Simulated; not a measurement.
# Pt2, PBE: a self-consistent calculation at fixed positions

Program: an electronic-structure code (development build), plane waves with its own PAW datasets. The system is an isolated atom, molecule or cluster in a periodic box.

## Input

Lengths are in Å, energies in eV and positions fractional. Keys for the starting density, mixing and convergence are left out.

```yaml
crystal:
  lattice:
    - [6.591035, 0.0, 0.0]
    - [0.0, 7.027213, 0.0]
    - [0.0, 0.0, 10.004282]
  atoms:
    - { symbol: Pt, position: [0.676523, 0.26224, 0.001767] }
    - { symbol: Pt, position: [0.835703, 0.239222, 0.700449] }
kpoints:
  mp_grid: { grid: [1, 1, 1], shift: [0.0, 0.0, 0.0] }
magnetization:
  spin_polarized: false
scf:
  occupations: { method: fermi_dirac }
  lower_state_search: "off"
hamiltonian:
  pseudopotentials: { kind: paw }
  xc: pbe
basis:
  ecutwfc: 420
```

## Result

- Free energy: -25036.7557 eV per cell, -12518.3778 eV per atom (its zero depends on the PAW datasets)
- Energy extrapolated to zero smearing: -25036.4619 eV per cell
- Valence electrons: 36
- k-points at the start of the run: 1
- Spin: not polarised

Electrons near each atom are the smooth valence density's integral over a sphere (radii in Å: Pt 1.40). The spheres may overlap, only waves up to 11 Å⁻¹ are summed, and the values aren't ionic charges.

| Atom | Electrons |
|---|---|
| Pt 1 | 16.42 |
| Pt 2 | 16.42 |

Long-wave Fourier components of the smooth valence density, as its integral over the cell times exp(-iG·r), in electrons:

| h k l | d, Å | Re | Im |
|---|---|---|---|
| 0 0 1 | 10.004 | 12.0 | 16.2 |
| 0 1 0 | 7.027 | -0.15 | -32.3 |
| 1 0 0 | 6.591 | 1.08 | 28.1 |
| 0 1 1 | 5.750 | 13.1 | -9.76 |
| 0 1 -1 | 5.750 | -16.1 | -11.7 |
| 1 0 1 | 5.504 | -21.5 | 17.1 |
| 1 0 -1 | 5.504 | 3.30 | 2.25 |
| 0 0 2 | 5.002 | 2.71 | -8.74 |
| 1 1 0 | 4.807 | 26.4 | -1.14 |
| 1 -1 0 | 4.807 | -24.4 | 0.83 |
| 1 1 1 | 4.333 | 15.1 | 18.8 |
| 1 1 -1 | 4.333 | 3.11 | -4.62 |
| 1 -1 1 | 4.333 | -16.0 | -20.2 |
| 1 -1 -1 | 4.333 | -0.91 | 1.33 |

This state isn't known to be the ground state.
